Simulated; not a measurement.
# In2Rb2S4, PBE: a self-consistent calculation at fixed positions

Program: an electronic-structure code (development build), plane waves with its own PAW datasets. The cell is a known structure type with other elements put in, then strained and with its atoms displaced. It was generated, and needn't be a real material.

## Input

Lengths are in Å, energies in eV and positions fractional. Keys for the starting density, mixing and convergence are left out.

```yaml
crystal:
  lattice:
    - [3.735457, 5.76817, -0.030723]
    - [3.918082, -5.879207, -0.19629]
    - [2.543447, -0.108154, -5.482478]
  atoms:
    - { symbol: In, position: [0.987873, 0.004574, 0.746859] }
    - { symbol: In, position: [0.996868, 0.998588, 0.248811] }
    - { symbol: Rb, position: [0.341023, 0.641046, 0.745108] }
    - { symbol: Rb, position: [0.653694, 0.363941, 0.242547] }
    - { symbol: S, position: [0.272072, 0.076033, 0.906814] }
    - { symbol: S, position: [0.918575, 0.720243, 0.603762] }
    - { symbol: S, position: [0.712065, 0.921194, 0.089869] }
    - { symbol: S, position: [0.080505, 0.283338, 0.40874] }
kpoints:
  mp_grid: { grid: [3, 3, 4], shift: [0.0, 0.5, 0.0] }
magnetization:
  spin_polarized: false
scf:
  occupations: { method: fermi_dirac }
  lower_state_search: "off"
hamiltonian:
  pseudopotentials: { kind: paw }
  xc: pbe
basis:
  ecutwfc: 420
```

## Result

- Free energy: -21343.0520 eV per cell, -2667.8815 eV per atom (its zero depends on the PAW datasets)
- Energy extrapolated to zero smearing: -21343.0520 eV per cell
- Valence electrons: 68
- k-points at the start of the run: 19
- Spin: not polarised

Electrons near each atom are the smooth valence density's integral over a sphere (radii in Å: In 1.40, Rb 1.40, S 1.32). The spheres may overlap, only waves up to 11 Å⁻¹ are summed, and the values aren't ionic charges.

| Atom | Electrons |
|---|---|
| In 1 | 12.22 |
| In 2 | 12.07 |
| Rb 3 | 7.44 |
| Rb 4 | 7.44 |
| S 5 | 5.57 |
| S 6 | 5.55 |
| S 7 | 5.58 |
| S 8 | 5.59 |

Long-wave Fourier components of the smooth valence density, as the integral over the cell of the density times exp(-iG·r), in electrons:

| h k l | d, Å | Re | Im |
|---|---|---|---|
| 0 1 0 | 5.942 | 19.7 | 0.03 |
| 1 0 0 | 5.862 | 20.8 | 0.84 |
| 1 -1 0 | 5.820 | 23.8 | 1.28 |
| 0 0 1 | 5.403 | 0.20 | 0.40 |
| 0 1 1 | 5.160 | -4.11 | 0.14 |
| 1 0 1 | 4.998 | 4.11 | 1.09 |
| 1 -1 -1 | 4.013 | 2.91 | -0.46 |
| 1 -1 1 | 3.909 | -3.20 | -0.57 |
| 1 1 1 | 3.747 | -1.43 | -0.12 |
| 1 1 0 | 3.423 | 18.2 | 0.43 |
| 1 -2 0 | 3.398 | 23.4 | 1.53 |
| 1 0 -1 | 3.397 | -15.1 | -0.11 |
| 0 1 -1 | 3.379 | 14.8 | -0.25 |
| 2 -1 0 | 3.353 | 23.6 | 1.68 |

This state isn't known to be the ground state.
